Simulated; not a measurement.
# O4Na2Mn2, r2SCAN: a self-consistent calculation at fixed positions

Program: an electronic-structure code (development build), plane waves with its own PAW datasets. The cell is strained, with displaced atoms. It was generated, and needn't be a real material.

## Input

Lengths are in Å, energies in eV and positions fractional. Keys for the starting density, mixing and convergence are left out.

```yaml
crystal:
  lattice:
    - [2.841507, 0.047531, 0.04518]
    - [0.10537, 6.466366, -0.054895]
    - [0.075616, -0.041444, 4.760559]
  atoms:
    - { symbol: O, position: [0.29567, 0.196366, 0.717867] }
    - { symbol: O, position: [0.70258, 0.863479, 0.228394] }
    - { symbol: Na, position: [0.268654, 0.12017, 0.289584] }
    - { symbol: Na, position: [0.72111, 0.863068, 0.761457] }
    - { symbol: O, position: [0.25083, 0.61749, 0.730812] }
    - { symbol: O, position: [0.765498, 0.425156, 0.245109] }
    - { symbol: Mn, position: [0.164933, 0.608349, 0.29038] }
    - { symbol: Mn, position: [0.757978, 0.395612, 0.794788] }
kpoints:
  mp_grid: { grid: [6, 3, 4], shift: [0.0, 0.0, 0.0] }
magnetization:
  spin_polarized: false
scf:
  occupations: { method: fermi_dirac }
  lower_state_search: "off"
hamiltonian:
  pseudopotentials: { kind: paw }
  xc: r2scan
basis:
  ecutwfc: 500
```

## Result

- Free energy: -13058.5408 eV per cell, -1632.3176 eV per atom (its zero depends on the PAW datasets)
- Energy extrapolated to zero smearing: -13058.3862 eV per cell
- Valence electrons: 72
- k-points at the start of the run: 38
- Spin: not polarised

Electrons near each atom are the smooth valence density's integral over a sphere (radii in Å: O 0.95, Na 1.40, Mn 1.40). The spheres may overlap, only waves up to 11 Å⁻¹ are summed, and the values aren't ionic charges.

| Atom | Electrons |
|---|---|
| O 1 | 5.67 |
| O 2 | 5.61 |
| Na 3 | 8.71 |
| Na 4 | 8.66 |
| O 5 | 5.68 |
| O 6 | 5.78 |
| Mn 7 | 15.22 |
| Mn 8 | 14.88 |

Long-wave Fourier components of the smooth valence density, as the integral over the cell of the density times exp(-iG·r), in electrons:

| h k l | d, Å | Re | Im |
|---|---|---|---|
| 0 1 0 | 6.463 | -13.5 | 1.12 |
| 0 0 1 | 4.758 | -1.84 | 0.05 |
| 0 1 -1 | 3.865 | -7.30 | 0.29 |
| 0 1 1 | 3.799 | 5.57 | -2.63 |
| 0 2 0 | 3.232 | 3.14 | 0.68 |
| 1 0 0 | 2.839 | 1.50 | 1.30 |
| 0 2 -1 | 2.696 | 16.9 | 14.3 |
| 0 2 1 | 2.651 | -15.6 | 3.08 |
| 1 1 0 | 2.632 | -7.21 | 1.40 |
| 1 -1 0 | 2.568 | -6.53 | -3.31 |
| 1 0 1 | 2.474 | -14.0 | 3.47 |
| 1 0 -1 | 2.404 | 12.2 | 12.8 |
| 0 0 2 | 2.379 | -40.5 | 9.12 |
| 1 1 1 | 2.325 | 5.92 | 0.46 |

This state isn't known to be the ground state. Spin polarisation was switched off, and a magnetic state may lie much lower.
